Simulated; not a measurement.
# MnO, PBE +U: a self-consistent calculation at fixed positions

Program: an electronic-structure code (development build), plane waves with its own PAW datasets. The cell is a known structure type with other elements put in, at an estimated volume. It was generated, and needn't be a real material.

## Input

Lengths are in Å, energies in eV and positions fractional. Keys for the starting density, mixing and convergence are left out.

```yaml
crystal:
  lattice:
    - [0.0, 2.24550713, 2.24550713]
    - [2.24550713, 0.0, 2.24550713]
    - [2.24550713, 2.24550713, 0.0]
  atoms:
    - { symbol: Mn, position: [0.0, 0.0, 0.0], spin: 4.5 }
    - { symbol: O, position: [0.5, 0.5, 0.5] }
kpoints:
  mp_grid: { grid: [7, 7, 7], shift: [0.0, 0.0, 0.0] }
magnetization:
  spin_polarized: true
scf:
  occupations: { method: fermi_dirac }
hamiltonian:
  pseudopotentials: { kind: paw }
  xc: pbe
  hubbard:
    sites: [{ species: Mn, l: d, u_eff: 6.51 }]
    projectors: all-electron-ortho-atomic
basis:
  ecutwfc: 420
```

## Result

- Free energy: -4465.2575 eV per cell, -2232.6288 eV per atom (its zero depends on the PAW datasets)
- Energy extrapolated to zero smearing: -4465.2570 eV per cell
- Valence electrons: 21
- k-points at the start of the run: 20
- Spin: collinear
- Total spin moment of the cell: about 5.0 μB

Electrons near each atom are the smooth valence density's integral over a sphere (radii in Å: Mn 1.40, O 0.95). The spheres may overlap, only waves up to 11 Å⁻¹ are summed, and the values aren't ionic charges. The spin moments are the program's own, from other spheres that don't overlap.

| Atom | Electrons | Spin moment, μB |
|---|---|---|
| Mn 1 | 14.06 | 4.34 |
| O 2 | 5.69 | 0.12 |

Eigenvalues of the Hubbard occupation matrices (spin up; spin down):

- Mn 1 3d: 1.00 1.00 1.00 1.00 1.00; 0.02 0.02 0.02 0.07 0.07

Long-wave Fourier components of the smooth valence density, as its integral over the cell times exp(-iG·r), in electrons:

| h k l | d, Å | Re | Im |
|---|---|---|---|
| 0 0 1 | 2.593 | 5.35 | 0.00 |
| 0 1 0 | 2.593 | 5.35 | 0.00 |
| 1 0 0 | 2.593 | 5.35 | 0.00 |
| 1 1 1 | 2.593 | 5.35 | 0.00 |
| 0 1 1 | 2.245 | 12.0 | 0.00 |
| 1 0 1 | 2.245 | 12.0 | 0.00 |
| 1 1 0 | 2.245 | 12.0 | 0.00 |
| 0 1 -1 | 1.588 | 7.78 | 0.00 |
| 1 0 -1 | 1.588 | 7.78 | 0.00 |
| 1 1 2 | 1.588 | 7.78 | 0.00 |
| 1 2 1 | 1.588 | 7.78 | 0.00 |
| 1 -1 0 | 1.588 | 7.78 | 0.00 |
| 2 1 1 | 1.588 | 7.78 | 0.00 |
| 0 1 2 | 1.354 | 3.10 | 0.00 |

This state isn't known to be the ground state.
